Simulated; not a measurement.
# Y3Ag3Mg3, PBE with spin-orbit coupling: a self-consistent calculation at fixed positions

Program: an electronic-structure code (development build), plane waves with its own PAW datasets. The cell is strained, with displaced atoms. It was generated, and needn't be a real material.

## Input

Lengths are in Å, energies in eV and positions fractional. Keys for the starting density, mixing and convergence are left out.

```yaml
crystal:
  lattice:
    - [4.013277, 7.104599, -0.040608]
    - [-3.705339, 6.926811, -0.145059]
    - [0.056418, -0.0579, 4.236536]
  atoms:
    - { symbol: "Y", position: [0.577894, 0.436746, 0.598183] }
    - { symbol: "Y", position: [0.385687, 0.030691, 0.483629] }
    - { symbol: "Y", position: [0.951709, 0.66256, 0.443877] }
    - { symbol: Ag, position: [0.325621, 0.362244, 0.036166] }
    - { symbol: Ag, position: [0.62327, 0.718248, 0.007337] }
    - { symbol: Ag, position: [0.02654, 0.965158, 0.474687] }
    - { symbol: Mg, position: [0.280293, 0.741898, 0.075381] }
    - { symbol: Mg, position: [0.779561, 0.985548, 0.894557] }
    - { symbol: Mg, position: [0.032034, 0.260646, 0.05789] }
kpoints:
  mp_grid: { grid: [3, 3, 4], shift: [0.0, 0.0, 0.0] }
magnetization:
  noncollinear: true
  spin_orbit: true
scf:
  occupations: { method: fermi_dirac }
hamiltonian:
  pseudopotentials: { kind: paw_fr }
  xc: pbe
basis:
  ecutwfc: 420
```

## Result

- Free energy: -40099.0333 eV per cell, -4455.4481 eV per atom (its zero depends on the PAW datasets)
- Energy extrapolated to zero smearing: -40098.9133 eV per cell
- Valence electrons: 120
- k-points at the start of the run: 19
- Spin: spinor wavefunctions, with every site's spin moment under 0.01 μB

Electrons near each atom are the smooth valence density's integral over a sphere (radii in Å: Y 1.40, Ag 1.40, Mg 1.40). The spheres may overlap, only waves up to 11 Å⁻¹ are summed, and the values aren't ionic charges.

| Atom | Electrons |
|---|---|
| Y 1 | 8.73 |
| Y 2 | 8.77 |
| Y 3 | 8.83 |
| Ag 4 | 18.07 |
| Ag 5 | 18.14 |
| Ag 6 | 18.18 |
| Mg 7 | 9.11 |
| Mg 8 | 9.00 |
| Mg 9 | 8.87 |

Long-wave Fourier components of the smooth valence density, as its integral over the cell times exp(-iG·r), in electrons:

| h k l | d, Å | Re | Im |
|---|---|---|---|
| 1 1 0 | 7.008 | 3.05 | 2.05 |
| 1 0 0 | 6.890 | -0.61 | -7.05 |
| 0 1 0 | 6.630 | 6.05 | 11.0 |
| 0 0 1 | 4.234 | 16.7 | -7.31 |
| 2 1 0 | 4.079 | 20.8 | 0.99 |
| 1 2 0 | 3.918 | 21.4 | 1.58 |
| 1 -1 0 | 3.855 | 34.2 | 6.53 |
| 1 1 -1 | 3.670 | -13.1 | -4.85 |
| 0 1 -1 | 3.630 | -20.8 | -3.55 |
| 1 0 1 | 3.625 | -32.9 | -8.57 |
| 1 0 -1 | 3.590 | -7.02 | 3.85 |
| 1 1 1 | 3.580 | -20.6 | 0.81 |
| 0 1 1 | 3.510 | -16.3 | 0.98 |
| 2 2 0 | 3.504 | 1.35 | 5.77 |

This state isn't known to be the ground state.
